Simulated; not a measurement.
# SbKS2, PBE: a self-consistent calculation at fixed positions

Program: an electronic-structure code (development build), plane waves with its own PAW datasets. The cell is a slab in vacuum. It was generated, and needn't be a real material.

## Input

Lengths are in Å, energies in eV and positions fractional. Keys for the starting density, mixing and convergence are left out.

```yaml
crystal:
  lattice:
    - [4.027478, 0.0, 0.0]
    - [2.252821, -3.721946, 0.0]
    - [0.0, 0.0, 21.27171272]
  atoms:
    - { symbol: Sb, position: [0.146556, 0.234729, 0.62901743] }
    - { symbol: K, position: [0.872138, 0.964694, 0.45954136] }
    - { symbol: S, position: [0.206132, 0.213633, 0.37098257] }
    - { symbol: S, position: [0.504234, 0.629634, 0.57033121] }
kpoints:
  mp_grid: { grid: [5, 5, 1], shift: [0.0, 0.5, 0.0] }
magnetization:
  spin_polarized: false
scf:
  occupations: { method: fermi_dirac }
hamiltonian:
  pseudopotentials: { kind: paw }
  xc: pbe
basis:
  ecutwfc: 420
```

## Result

- Free energy: -9825.5507 eV per cell, -2456.3877 eV per atom (its zero depends on the PAW datasets)
- Energy extrapolated to zero smearing: -9825.4455 eV per cell
- Valence electrons: 36
- k-points at the start of the run: 13
- Spin: not polarised

Electrons near each atom are the smooth valence density's integral over a sphere (radii in Å: Sb 1.40, K 1.40, S 1.32). The spheres may overlap, only waves up to 11 Å⁻¹ are summed, and the values aren't ionic charges.

| Atom | Electrons |
|---|---|
| Sb 1 | 12.90 |
| K 2 | 7.88 |
| S 3 | 4.92 |
| S 4 | 5.23 |

Long-wave Fourier components of the smooth valence density, as its integral over the cell times exp(-iG·r), in electrons:

| h k l | d, Å | Re | Im |
|---|---|---|---|
| 0 0 1 | 21.272 | -28.1 | 6.64 |
| 0 0 2 | 10.636 | 9.85 | -8.72 |
| 0 0 3 | 7.091 | 7.17 | 4.91 |
| 0 0 4 | 5.318 | -13.9 | 2.29 |
| 0 0 5 | 4.254 | 9.75 | -8.61 |
| 0 1 0 | 3.722 | 5.20 | -9.83 |
| 0 1 1 | 3.666 | -0.46 | 3.49 |
| 0 1 -1 | 3.666 | -8.86 | 8.11 |
| 1 1 0 | 3.635 | -5.11 | -6.05 |
| 1 1 1 | 3.583 | 8.25 | 0.25 |
| 1 1 -1 | 3.583 | -3.88 | 6.28 |
| 0 0 6 | 3.545 | -0.80 | 10.8 |
| 0 1 2 | 3.513 | -2.05 | 7.52 |
| 0 1 -2 | 3.513 | 8.84 | -0.98 |

This state isn't known to be the ground state.
